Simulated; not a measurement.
# Na3SO3F, PBE: a self-consistent calculation at fixed positions

Program: an electronic-structure code (development build), plane waves with its own PAW datasets. The cell is a crystal's, with a point defect. It was generated, and needn't be a real material.

## Input

Lengths are in Å, energies in eV and positions fractional. Keys for the starting density, mixing and convergence are left out.

```yaml
crystal:
  lattice:
    - [4.719433, 0.009144, 0.008134]
    - [-0.139105, 4.720433, -0.012379]
    - [-0.140415, -0.165499, 4.699927]
  atoms:
    - { symbol: Na, position: [0.534012, 0.464903, 0.009991] }
    - { symbol: Na, position: [0.976793, 0.503014, 0.498516] }
    - { symbol: Na, position: [0.45287, 0.990551, 0.488053] }
    - { symbol: S, position: [0.498154, 0.509412, 0.503672] }
    - { symbol: O, position: [0.291728, 0.287593, 0.316988] }
    - { symbol: O, position: [0.302867, 0.658122, 0.661794] }
    - { symbol: O, position: [0.696027, 0.336748, 0.669184] }
    - { symbol: F, position: [0.018004, 0.998466, 0.995377] }
kpoints:
  mp_grid: { grid: [4, 4, 4], shift: [0.5, 0.5, 0.5] }
magnetization:
  spin_polarized: false
scf:
  occupations: { method: fermi_dirac }
  lower_state_search: "off"
hamiltonian:
  pseudopotentials: { kind: paw }
  xc: pbe
basis:
  ecutwfc: 420
```

## Result

- Free energy: -7867.3637 eV per cell, -983.4205 eV per atom (its zero depends on the PAW datasets)
- Energy extrapolated to zero smearing: -7867.3637 eV per cell
- Valence electrons: 58
- k-points at the start of the run: 32
- Spin: not polarised

Electrons near each atom are the smooth valence density's integral over a sphere (radii in Å: Na 1.40, S 1.32, O 0.95, F 0.96). The spheres may overlap, only waves up to 11 Å⁻¹ are summed, and the values aren't ionic charges.

| Atom | Electrons |
|---|---|
| Na 1 | 9.15 |
| Na 2 | 9.99 |
| Na 3 | 9.51 |
| S 4 | 9.18 |
| O 5 | 5.88 |
| O 6 | 6.19 |
| O 7 | 6.08 |
| F 8 | 6.63 |

Long-wave Fourier components of the smooth valence density, as its integral over the cell times exp(-iG·r), in electrons:

| h k l | d, Å | Re | Im |
|---|---|---|---|
| 0 1 0 | 4.717 | -12.0 | -6.15 |
| 1 0 0 | 4.716 | -9.69 | -5.53 |
| 0 0 1 | 4.700 | -12.8 | 3.45 |
| 0 1 -1 | 3.394 | 9.38 | 2.78 |
| 1 -1 0 | 3.384 | 0.37 | -6.28 |
| 1 0 -1 | 3.379 | 8.32 | 4.37 |
| 1 1 0 | 3.288 | 7.27 | -1.63 |
| 1 0 1 | 3.281 | -0.54 | 3.35 |
| 0 1 1 | 3.268 | 0.93 | -3.59 |
| 1 1 -1 | 2.755 | 17.8 | -8.97 |
| 1 -1 1 | 2.754 | 22.2 | -9.41 |
| 1 -1 -1 | 2.738 | 22.8 | 7.22 |
| 1 1 1 | 2.637 | 20.6 | 12.5 |
| 0 2 0 | 2.359 | 16.8 | 4.37 |

This state isn't known to be the ground state.
